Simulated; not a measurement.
# NaBeH3, PBE: a self-consistent calculation at fixed positions

Program: an electronic-structure code (development build), plane waves with its own PAW datasets. The cell is strained, with displaced atoms. It was generated, and needn't be a real material.

## Input

Lengths are in Å, energies in eV and positions fractional. Keys for the starting density, mixing and convergence are left out.

```yaml
crystal:
  lattice:
    - [3.153712, -0.086131, 0.002483]
    - [-0.086131, 3.322346, 0.008514]
    - [0.002483, 0.008514, 3.273738]
  atoms:
    - { symbol: Na, position: [0.50087, 0.441484, 0.500504] }
    - { symbol: Be, position: [0.964511, 0.98957, 0.996928] }
    - { symbol: H, position: [0.016289, 0.974159, 0.510532] }
    - { symbol: H, position: [0.52999, 0.975704, 0.983023] }
    - { symbol: H, position: [0.984996, 0.446614, 0.945697] }
kpoints:
  mp_grid: { grid: [6, 5, 6], shift: [0.0, 0.0, 0.0] }
magnetization:
  spin_polarized: false
scf:
  occupations: { method: fermi_dirac, width: 0.056 }
  lower_state_search: "off"
hamiltonian:
  pseudopotentials: { kind: paw }
  xc: pbe
basis:
  ecutwfc: 420
```

## Result

- Free energy: -1626.7399 eV per cell, -325.3480 eV per atom (its zero depends on the PAW datasets)
- Energy extrapolated to zero smearing: -1626.7399 eV per cell
- Valence electrons: 14
- k-points at the start of the run: 92
- Spin: not polarised

Electrons near each atom are the smooth valence density's integral over a sphere (radii in Å: Na 1.40, Be 1.31, H 0.66). The spheres may overlap, only waves up to 11 Å⁻¹ are summed, and the values aren't ionic charges.

| Atom | Electrons |
|---|---|
| Na 1 | 8.53 |
| Be 2 | 2.39 |
| H 3 | 0.72 |
| H 4 | 0.76 |
| H 5 | 0.72 |

Long-wave Fourier components of the smooth valence density, as its integral over the cell times exp(-iG·r), in electrons:

| h k l | d, Å | Re | Im |
|---|---|---|---|
| 0 1 0 | 3.319 | -4.93 | -2.50 |
| 0 0 1 | 3.274 | -5.46 | 0.45 |
| 1 0 0 | 3.150 | -5.42 | 0.37 |
| 1 -1 0 | 2.348 | 5.12 | -1.82 |
| 0 1 1 | 2.337 | 5.23 | 1.80 |
| 0 1 -1 | 2.325 | 5.09 | 1.99 |
| 1 0 1 | 2.272 | 5.30 | 0.45 |
| 1 0 -1 | 2.268 | 5.36 | 0.12 |
| 1 1 0 | 2.227 | 4.94 | 1.90 |
| 1 -1 -1 | 1.910 | -6.04 | 2.48 |
| 1 -1 1 | 1.906 | -6.12 | 2.20 |
| 1 1 1 | 1.845 | -5.88 | -2.06 |
| 1 1 -1 | 1.837 | -5.94 | -1.81 |
| 0 2 0 | 1.659 | 4.27 | 3.47 |

This state isn't known to be the ground state.
